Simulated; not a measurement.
# Pr4Fe4Si8, PBE: a self-consistent calculation at fixed positions

Program: an electronic-structure code (development build), plane waves with its own PAW datasets. The cell is a slab in vacuum. It was generated, and needn't be a real material.

## Input

Lengths are in Å, energies in eV and positions fractional. Keys for the starting density, mixing and convergence are left out.

```yaml
crystal:
  lattice:
    - [4.060382, 0.0, 0.0]
    - [-0.001024, -3.984451, 0.0]
    - [0.0, 0.0, 24.073271]
  atoms:
    - { symbol: Pr, position: [0.21442, 0.741552, 0.077794] }
    - { symbol: Pr, position: [0.741384, 0.738952, 0.433503] }
    - { symbol: Pr, position: [0.237161, 0.251039, 0.223633] }
    - { symbol: Pr, position: [0.685103, 0.219848, 0.579452] }
    - { symbol: Fe, position: [0.241986, 0.732036, 0.332562] }
    - { symbol: Fe, position: [0.714943, 0.716398, 0.677345] }
    - { symbol: Fe, position: [0.713402, 0.243966, 0.327618] }
    - { symbol: Fe, position: [0.215083, 0.233661, 0.688213] }
    - { symbol: Si, position: [0.709999, 0.757767, 0.175513] }
    - { symbol: Si, position: [0.227269, 0.732502, 0.532873] }
    - { symbol: Si, position: [0.725336, 0.246574, 0.12204] }
    - { symbol: Si, position: [0.216391, 0.242775, 0.473829] }
    - { symbol: Si, position: [0.712498, 0.705563, 0.27815] }
    - { symbol: Si, position: [0.226422, 0.748169, 0.636311] }
    - { symbol: Si, position: [0.730238, 0.22183, 0.024775] }
    - { symbol: Si, position: [0.216056, 0.25403, 0.378507] }
kpoints:
  mp_grid: { grid: [5, 5, 1], shift: [0.0, 0.5, 0.0] }
magnetization:
  spin_polarized: false
scf:
  occupations: { method: fermi_dirac }
  lower_state_search: "off"
hamiltonian:
  pseudopotentials: { kind: paw }
  xc: pbe
basis:
  ecutwfc: 420
```

## Result

- Free energy: -50749.0471 eV per cell, -3171.8154 eV per atom (its zero depends on the PAW datasets)
- Energy extrapolated to zero smearing: -50748.1708 eV per cell
- Valence electrons: 148
- k-points at the start of the run: 13
- Spin: not polarised

Electrons near each atom are the smooth valence density's integral over a sphere (radii in Å: Pr 1.40, Fe 1.40, Si 1.40). The spheres may overlap, only waves up to 11 Å⁻¹ are summed, and the values aren't ionic charges.

| Atom | Electrons |
|---|---|
| Pr 1 | 10.45 |
| Pr 2 | 10.50 |
| Pr 3 | 10.46 |
| Pr 4 | 10.47 |
| Fe 5 | 15.99 |
| Fe 6 | 15.61 |
| Fe 7 | 15.99 |
| Fe 8 | 15.41 |
| Si 9 | 3.59 |
| Si 10 | 3.51 |
| Si 11 | 3.64 |
| Si 12 | 3.61 |
| Si 13 | 3.76 |
| Si 14 | 3.83 |
| Si 15 | 3.12 |
| Si 16 | 3.91 |

Long-wave Fourier components of the smooth valence density, as the integral over the cell of the density times exp(-iG·r), in electrons:

| h k l | d, Å | Re | Im |
|---|---|---|---|
| 0 0 1 | 24.073 | -43.2 | -26.9 |
| 0 0 2 | 12.037 | -22.8 | -19.0 |
| 0 0 3 | 8.024 | 49.0 | -8.82 |
| 0 0 4 | 6.018 | -17.8 | -0.35 |
| 0 0 5 | 4.815 | -28.6 | -6.53 |
| 1 0 0 | 4.060 | -3.72 | -0.68 |
| 0 0 6 | 4.012 | 25.4 | -14.9 |
| 1 0 1 | 4.004 | -1.60 | -10.9 |
| 1 0 -1 | 4.004 | 10.1 | -11.8 |
| 0 1 0 | 3.985 | -2.19 | -0.26 |
| 0 1 1 | 3.931 | 2.13 | 2.60 |
| 0 1 -1 | 3.931 | -0.65 | 0.32 |
| 1 0 2 | 3.847 | -2.76 | 8.25 |
| 1 0 -2 | 3.847 | 3.93 | 8.70 |

This state isn't known to be the ground state. Spin polarisation was switched off, and a magnetic state may lie much lower.
